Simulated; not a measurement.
# GaRh3C, r2SCAN: a self-consistent calculation at fixed positions

Program: an electronic-structure code (development build), plane waves with its own PAW datasets. The cell is a known structure type with other elements put in, then strained and with its atoms displaced. It was generated, and needn't be a real material.

## Input

Lengths are in Å, energies in eV and positions fractional. Keys for the starting density, mixing and convergence are left out.

```yaml
crystal:
  lattice:
    - [3.917241, -0.037291, -0.019404]
    - [-0.037291, 3.897671, 0.015826]
    - [-0.019404, 0.015826, 3.864541]
  atoms:
    - { symbol: Ga, position: [0.976271, 0.018254, 0.008829] }
    - { symbol: Rh, position: [0.00328, 0.503002, 0.485284] }
    - { symbol: Rh, position: [0.480742, 0.988177, 0.519809] }
    - { symbol: Rh, position: [0.496191, 0.489635, 0.994695] }
    - { symbol: C, position: [0.485299, 0.483808, 0.514912] }
kpoints:
  mp_grid: { grid: [5, 5, 5], shift: [0.0, 0.0, 0.5] }
magnetization:
  spin_polarized: false
scf:
  occupations: { method: cold, width: 0.0165 }
  lower_state_search: "off"
hamiltonian:
  pseudopotentials: { kind: paw }
  xc: r2scan
basis:
  ecutwfc: 500
```

## Result

- Free energy: -23287.7848 eV per cell, -4657.5570 eV per atom (its zero depends on the PAW datasets)
- Energy extrapolated to zero smearing: -23287.7847 eV per cell
- Valence electrons: 68
- k-points at the start of the run: 63
- Spin: not polarised

Electrons near each atom are the smooth valence density's integral over a sphere (radii in Å: Ga 1.40, Rh 1.40, C 1.06). The spheres may overlap, only waves up to 11 Å⁻¹ are summed, and the values aren't ionic charges.

| Atom | Electrons |
|---|---|
| Ga 1 | 12.17 |
| Rh 2 | 16.93 |
| Rh 3 | 16.93 |
| Rh 4 | 17.00 |
| C 5 | 4.63 |

Long-wave Fourier components of the smooth valence density, as its integral over the cell times exp(-iG·r), in electrons:

| h k l | d, Å | Re | Im |
|---|---|---|---|
| 1 0 0 | 3.917 | -5.39 | -0.87 |
| 0 1 0 | 3.897 | -5.42 | -1.11 |
| 0 0 1 | 3.864 | -5.19 | 0.54 |
| 1 -1 0 | 2.789 | 0.38 | 1.39 |
| 1 0 -1 | 2.764 | 0.25 | 5.85 |
| 0 1 1 | 2.755 | 0.61 | -1.21 |
| 1 0 1 | 2.737 | 0.71 | -0.52 |
| 1 1 0 | 2.737 | 0.82 | 0.06 |
| 0 1 -1 | 2.733 | 0.80 | -3.47 |
| 1 -1 -1 | 2.275 | 29.5 | 2.24 |
| 1 -1 1 | 2.248 | 29.4 | 1.76 |
| 1 1 -1 | 2.235 | 29.0 | 2.07 |
| 1 1 1 | 2.232 | 29.3 | 1.61 |
| 2 0 0 | 1.958 | 26.8 | 3.79 |

This state isn't known to be the ground state.
